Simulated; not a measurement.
# Hf2Pt2, r2SCAN: a self-consistent calculation at fixed positions

Program: an electronic-structure code (development build), plane waves with its own PAW datasets. The cell is strained, with displaced atoms. It was generated, and needn't be a real material.

## Input

Lengths are in Å, energies in eV and positions fractional. Keys for the starting density, mixing and convergence are left out.

```yaml
crystal:
  lattice:
    - [6.65857, 0.090346, -0.138307]
    - [0.045173, 3.207326, -0.045909]
    - [-0.069154, -0.045909, 3.227726]
  atoms:
    - { symbol: Hf, position: [0.025533, 0.025227, 0.090294] }
    - { symbol: Hf, position: [0.477414, 0.992932, 0.024566] }
    - { symbol: Pt, position: [0.250805, 0.437065, 0.498104] }
    - { symbol: Pt, position: [0.743935, 0.432194, 0.514183] }
kpoints:
  mp_grid: { grid: [3, 6, 6], shift: [0.0, 0.0, 0.0] }
magnetization:
  spin_polarized: false
scf:
  occupations: { method: fermi_dirac }
  lower_state_search: "off"
hamiltonian:
  pseudopotentials: { kind: paw }
  xc: r2scan
basis:
  ecutwfc: 500
```

## Result

- Free energy: -56542.4448 eV per cell, -14135.6112 eV per atom (its zero depends on the PAW datasets)
- Energy extrapolated to zero smearing: -56542.3937 eV per cell
- Valence electrons: 88
- k-points at the start of the run: 56
- Spin: not polarised

Electrons near each atom are the smooth valence density's integral over a sphere (radii in Å: Hf 1.40, Pt 1.40). The spheres may overlap, only waves up to 11 Å⁻¹ are summed, and the values aren't ionic charges.

| Atom | Electrons |
|---|---|
| Hf 1 | 24.30 |
| Hf 2 | 24.19 |
| Pt 3 | 17.58 |
| Pt 4 | 17.14 |

Long-wave Fourier components of the smooth valence density, as its integral over the cell times exp(-iG·r), in electrons:

| h k l | d, Å | Re | Im |
|---|---|---|---|
| 1 0 0 | 6.652 | -0.76 | -7.09 |
| 2 0 0 | 3.326 | 11.6 | -1.46 |
| 0 0 1 | 3.225 | 10.1 | -11.8 |
| 0 1 0 | 3.205 | 14.8 | -11.4 |
| 1 0 -1 | 2.950 | 0.91 | 1.84 |
| 1 1 0 | 2.918 | 0.13 | -8.22 |
| 1 -1 0 | 2.858 | 0.22 | -1.74 |
| 1 0 1 | 2.856 | -4.90 | -11.0 |
| 2 0 -1 | 2.365 | 43.5 | 10.8 |
| 2 1 0 | 2.340 | 40.9 | 5.03 |
| 0 1 -1 | 2.305 | 41.1 | 15.3 |
| 2 -1 0 | 2.278 | 41.8 | -4.75 |
| 2 0 1 | 2.268 | 38.1 | -9.02 |
| 0 1 1 | 2.243 | 38.1 | -4.98 |

This state isn't known to be the ground state.
